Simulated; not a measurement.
# S4NiGe2, RPBE: a self-consistent calculation at fixed positions

Program: an electronic-structure code (development build), plane waves with its own PAW datasets. The cell is a known structure type with other elements put in, at an estimated volume. It was generated, and needn't be a real material.

## Input

Lengths are in Å, energies in eV and positions fractional. Keys for the starting density, mixing and convergence are left out.

```yaml
crystal:
  lattice:
    - [3.70139741, 0.0, 0.0]
    - [-1.8506982, 3.20550556, 0.0]
    - [-1.8506982, 1.06850185, 11.87651377]
  atoms:
    - { symbol: S, position: [0.459, 0.541, 0.377] }
    - { symbol: S, position: [0.294, 0.706, 0.882] }
    - { symbol: S, position: [0.872, 0.128, 0.616] }
    - { symbol: S, position: [0.04, 0.96, 0.12] }
    - { symbol: Ni, position: [0.396, 0.604, 0.188] }
    - { symbol: Ge, position: [0.166, 0.834, 0.498] }
    - { symbol: Ge, position: [0.937, 0.063, 0.811] }
kpoints:
  mp_grid: { grid: [6, 6, 2], shift: [0.5, 0.5, 0.0] }
magnetization:
  spin_polarized: false
scf:
  occupations: { method: fermi_dirac }
  lower_state_search: "off"
hamiltonian:
  pseudopotentials: { kind: paw }
  xc: rpbe
basis:
  ecutwfc: 420
```

## Result

- Free energy: -18068.5428 eV per cell, -2581.2204 eV per atom (its zero depends on the PAW datasets)
- Energy extrapolated to zero smearing: -18068.4472 eV per cell
- Valence electrons: 70
- k-points at the start of the run: 24
- Spin: not polarised

Electrons near each atom are the smooth valence density's integral over a sphere (radii in Å: S 1.32, Ni 1.38, Ge 1.40). The spheres may overlap, only waves up to 11 Å⁻¹ are summed, and the values aren't ionic charges.

| Atom | Electrons |
|---|---|
| S 1 | 5.33 |
| S 2 | 5.42 |
| S 3 | 5.39 |
| S 4 | 5.29 |
| Ni 5 | 17.68 |
| Ge 6 | 12.77 |
| Ge 7 | 13.17 |

Long-wave Fourier components of the smooth valence density, as its integral over the cell times exp(-iG·r), in electrons:

| h k l | d, Å | Re | Im |
|---|---|---|---|
| 0 0 1 | 11.877 | -1.77 | -4.20 |
| 0 0 2 | 5.938 | -6.89 | -2.81 |
| 0 0 3 | 3.959 | -34.6 | 1.37 |
| 0 1 0 | 3.193 | 4.32 | 15.4 |
| 1 0 0 | 3.193 | 4.32 | -15.4 |
| 1 -1 -1 | 3.193 | 4.32 | 15.4 |
| 0 1 1 | 3.155 | 8.09 | 16.2 |
| 1 0 -1 | 3.155 | 8.09 | -16.2 |
| 1 -1 0 | 3.155 | 8.09 | 16.2 |
| 0 1 -1 | 3.016 | -15.4 | -22.2 |
| 1 0 1 | 3.016 | -15.4 | 22.2 |
| 1 -1 -2 | 3.016 | -15.4 | -22.2 |
| 0 0 4 | 2.969 | -0.04 | 4.07 |
| 0 1 2 | 2.923 | 10.0 | 11.5 |

This state isn't known to be the ground state.
